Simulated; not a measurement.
# PbRb2Cl6, r2SCAN: a self-consistent calculation at fixed positions

Program: an electronic-structure code (development build), plane waves with its own PAW datasets. The cell is strained, with displaced atoms. It was generated, and needn't be a real material.

## Input

Lengths are in Å, energies in eV and positions fractional. Keys for the starting density, mixing and convergence are left out.

```yaml
crystal:
  lattice:
    - [0.150917, 5.068306, 5.165202]
    - [5.18385, 0.046474, 5.269645]
    - [5.13613, 5.125029, 0.094194]
  atoms:
    - { symbol: Pb, position: [0.011859, 0.990232, 0.996239] }
    - { symbol: Rb, position: [0.259239, 0.264831, 0.254493] }
    - { symbol: Rb, position: [0.784155, 0.752531, 0.733271] }
    - { symbol: Cl, position: [0.750386, 0.242266, 0.247778] }
    - { symbol: Cl, position: [0.259364, 0.756879, 0.262306] }
    - { symbol: Cl, position: [0.217607, 0.810143, 0.760326] }
    - { symbol: Cl, position: [0.750885, 0.247275, 0.756149] }
    - { symbol: Cl, position: [0.242502, 0.275509, 0.766544] }
    - { symbol: Cl, position: [0.749887, 0.767725, 0.242316] }
kpoints:
  mp_grid: { grid: [3, 3, 3], shift: [0.5, 0.0, 0.5] }
magnetization:
  spin_polarized: false
scf:
  occupations: { method: methfessel_paxton, width: 0.0343 }
  lower_state_search: "off"
hamiltonian:
  pseudopotentials: { kind: paw }
  xc: r2scan
basis:
  ecutwfc: 500
```

## Result

- Free energy: -24990.7258 eV per cell, -2776.7473 eV per atom (its zero depends on the PAW datasets)
- Energy extrapolated to zero smearing: -24990.7258 eV per cell
- Valence electrons: 74
- k-points at the start of the run: 14
- Spin: not polarised

Electrons near each atom are the smooth valence density's integral over a sphere (radii in Å: Pb 1.40, Rb 1.40, Cl 1.28). The spheres may overlap, only waves up to 11 Å⁻¹ are summed, and the values aren't ionic charges.

| Atom | Electrons |
|---|---|
| Pb 1 | 12.19 |
| Rb 2 | 7.44 |
| Rb 3 | 7.44 |
| Cl 4 | 6.18 |
| Cl 5 | 6.19 |
| Cl 6 | 6.43 |
| Cl 7 | 6.22 |
| Cl 8 | 6.19 |
| Cl 9 | 6.22 |

Long-wave Fourier components of the smooth valence density, as the integral over the cell of the density times exp(-iG·r), in electrons:

| h k l | d, Å | Re | Im |
|---|---|---|---|
| 1 1 1 | 6.011 | 11.7 | -0.01 |
| 0 1 0 | 5.937 | 13.4 | 0.18 |
| 0 0 1 | 5.867 | 11.6 | 0.15 |
| 1 0 0 | 5.779 | 13.5 | -0.75 |
| 1 1 0 | 5.167 | 8.92 | 2.42 |
| 0 1 1 | 5.081 | 9.27 | 0.51 |
| 1 0 1 | 5.073 | 8.69 | 2.52 |
| 1 2 1 | 3.695 | 11.1 | 2.02 |
| 1 1 2 | 3.627 | 10.1 | 0.10 |
| 0 1 -1 | 3.625 | 9.78 | -1.23 |
| 2 1 1 | 3.615 | 9.63 | -1.16 |
| 1 0 -1 | 3.555 | 9.86 | -3.88 |
| 1 -1 0 | 3.554 | 10.4 | -2.59 |
| 2 2 1 | 3.143 | 9.37 | -0.31 |

This state isn't known to be the ground state.
